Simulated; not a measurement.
# Sr2IrO4, PBE: a self-consistent calculation at fixed positions

Program: an electronic-structure code (development build), plane waves with its own PAW datasets. The cell is a known structure type with other elements put in, at an estimated volume. It was generated, and needn't be a real material.

## Input

Lengths are in Å, energies in eV and positions fractional. Keys for the starting density, mixing and convergence are left out.

```yaml
crystal:
  lattice:
    - [0.0, 3.836499, 0.0]
    - [3.836499, 0.0, 0.0]
    - [1.91825, 1.91825, -6.294396]
  atoms:
    - { symbol: Sr, position: [0.3538, 0.3538, 0.2924] }
    - { symbol: Sr, position: [0.6462, 0.6462, 0.7076] }
    - { symbol: Ir, position: [0.0, 0.0, 0.0] }
    - { symbol: O, position: [0.5, 0.0, 0.0] }
    - { symbol: O, position: [0.0, 0.5, 0.0] }
    - { symbol: O, position: [0.163, 0.163, 0.674] }
    - { symbol: O, position: [0.837, 0.837, 0.326] }
kpoints:
  mp_grid: { grid: [5, 5, 3], shift: [0.0, 0.0, 0.5] }
magnetization:
  spin_polarized: false
scf:
  occupations: { method: fermi_dirac }
  lower_state_search: "off"
hamiltonian:
  pseudopotentials: { kind: paw }
  xc: pbe
basis:
  ecutwfc: 420
```

## Result

- Free energy: -21296.9214 eV per cell, -3042.4173 eV per atom (its zero depends on the PAW datasets)
- Energy extrapolated to zero smearing: -21296.8603 eV per cell
- Valence electrons: 61
- k-points at the start of the run: 24
- Spin: not polarised

Electrons near each atom are the smooth valence density's integral over a sphere (radii in Å: Sr 1.40, Ir 1.40, O 0.95). The spheres may overlap, only waves up to 11 Å⁻¹ are summed, and the values aren't ionic charges.

| Atom | Electrons |
|---|---|
| Sr 1 | 8.13 |
| Sr 2 | 8.13 |
| Ir 3 | 16.87 |
| O 4 | 5.85 |
| O 5 | 5.85 |
| O 6 | 5.66 |
| O 7 | 5.66 |

Long-wave Fourier components of the smooth valence density, as its integral over the cell times exp(-iG·r), in electrons:

| h k l | d, Å | Re | Im |
|---|---|---|---|
| 0 0 1 | 6.294 | 16.5 | 0.00 |
| 0 1 0 | 3.670 | 9.76 | 0.00 |
| 0 1 1 | 3.670 | 9.76 | 0.00 |
| 1 0 0 | 3.670 | 9.76 | 0.00 |
| 1 0 1 | 3.670 | 9.76 | 0.00 |
| 0 0 2 | 3.147 | 5.48 | 0.00 |
| 0 1 2 | 2.832 | 8.53 | 0.00 |
| 0 1 -1 | 2.832 | 8.53 | 0.00 |
| 1 0 2 | 2.832 | 8.53 | 0.00 |
| 1 0 -1 | 2.832 | 8.53 | 0.00 |
| 1 -1 0 | 2.713 | 17.1 | 0.00 |
| 1 1 1 | 2.713 | 17.1 | 0.00 |
| 1 -1 1 | 2.491 | -5.35 | 0.00 |
| 1 -1 -1 | 2.491 | -5.35 | 0.00 |

This state isn't known to be the ground state.
